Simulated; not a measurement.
# Tb4Ba4Ga4, a composed functional: a self-consistent calculation at fixed positions

Program: an electronic-structure code (development build), plane waves with its own PAW datasets. The cell is a known structure type with other elements put in, at an estimated volume. It was generated, and needn't be a real material.

## Input

Lengths are in Å, energies in eV and positions fractional. Keys for the starting density, mixing and convergence are left out.

```yaml
crystal:
  lattice:
    - [7.569941, 0.0, 0.0]
    - [0.0, 4.835221, 0.0]
    - [0.0, 0.0, 8.376727]
  atoms:
    - { symbol: Tb, position: [0.975, 0.25, 0.697] }
    - { symbol: Tb, position: [0.525, 0.75, 0.197] }
    - { symbol: Tb, position: [0.475, 0.25, 0.803] }
    - { symbol: Tb, position: [0.025, 0.75, 0.303] }
    - { symbol: Ba, position: [0.215, 0.25, 0.107] }
    - { symbol: Ba, position: [0.285, 0.75, 0.607] }
    - { symbol: Ba, position: [0.715, 0.25, 0.393] }
    - { symbol: Ba, position: [0.785, 0.75, 0.893] }
    - { symbol: Ga, position: [0.327, 0.25, 0.415] }
    - { symbol: Ga, position: [0.173, 0.75, 0.915] }
    - { symbol: Ga, position: [0.827, 0.25, 0.085] }
    - { symbol: Ga, position: [0.673, 0.75, 0.585] }
kpoints:
  mp_grid: { grid: [3, 4, 2], shift: [0.5, 0.5, 0.5] }
magnetization:
  spin_polarized: false
scf:
  occupations: { method: fermi_dirac }
  lower_state_search: standard
hamiltonian:
  pseudopotentials: { kind: paw }
  xc: { exchange: r2scan, correlation: pbe }
basis:
  ecutwfc: 500
```

## Result

- Free energy: -78811.8489 eV per cell, -6567.6541 eV per atom (its zero depends on the PAW datasets)
- Energy extrapolated to zero smearing: -78811.5528 eV per cell
- Valence electrons: 168
- k-points at the start of the run: 4
- Spin: not polarised

Electrons near each atom are the smooth valence density's integral over a sphere (radii in Å: Tb 1.40, Ba 1.40, Ga 1.40). The spheres may overlap, only waves up to 11 Å⁻¹ are summed, and the values aren't ionic charges.

| Atom | Electrons |
|---|---|
| Tb 1 | 16.79 |
| Tb 2 | 16.79 |
| Tb 3 | 16.79 |
| Tb 4 | 16.79 |
| Ba 5 | 7.66 |
| Ba 6 | 7.66 |
| Ba 7 | 7.66 |
| Ba 8 | 7.66 |
| Ga 9 | 12.20 |
| Ga 10 | 12.20 |
| Ga 11 | 12.20 |
| Ga 12 | 12.20 |

Long-wave Fourier components of the smooth valence density, as its integral over the cell times exp(-iG·r), in electrons:

| h k l | d, Å | Re | Im |
|---|---|---|---|
| 1 0 1 | 5.616 | 2.94 | 0.00 |
| 1 0 -1 | 5.616 | 2.94 | 0.00 |
| 0 0 2 | 4.188 | -19.2 | 0.00 |
| 0 1 1 | 4.188 | 18.4 | 0.00 |
| 0 1 -1 | 4.188 | -18.4 | 0.00 |
| 2 0 0 | 3.785 | 10.0 | 0.00 |
| 1 0 2 | 3.665 | 18.9 | 0.00 |
| 1 0 -2 | 3.665 | -18.9 | 0.00 |
| 1 1 1 | 3.664 | 13.9 | 0.00 |
| 1 1 -1 | 3.664 | 13.9 | 0.00 |
| 1 -1 1 | 3.664 | -13.9 | 0.00 |
| 1 -1 -1 | 3.664 | -13.9 | 0.00 |
| 2 0 1 | 3.449 | -2.84 | 0.00 |
| 2 0 -1 | 3.449 | 2.84 | 0.00 |

This state isn't known to be the ground state.
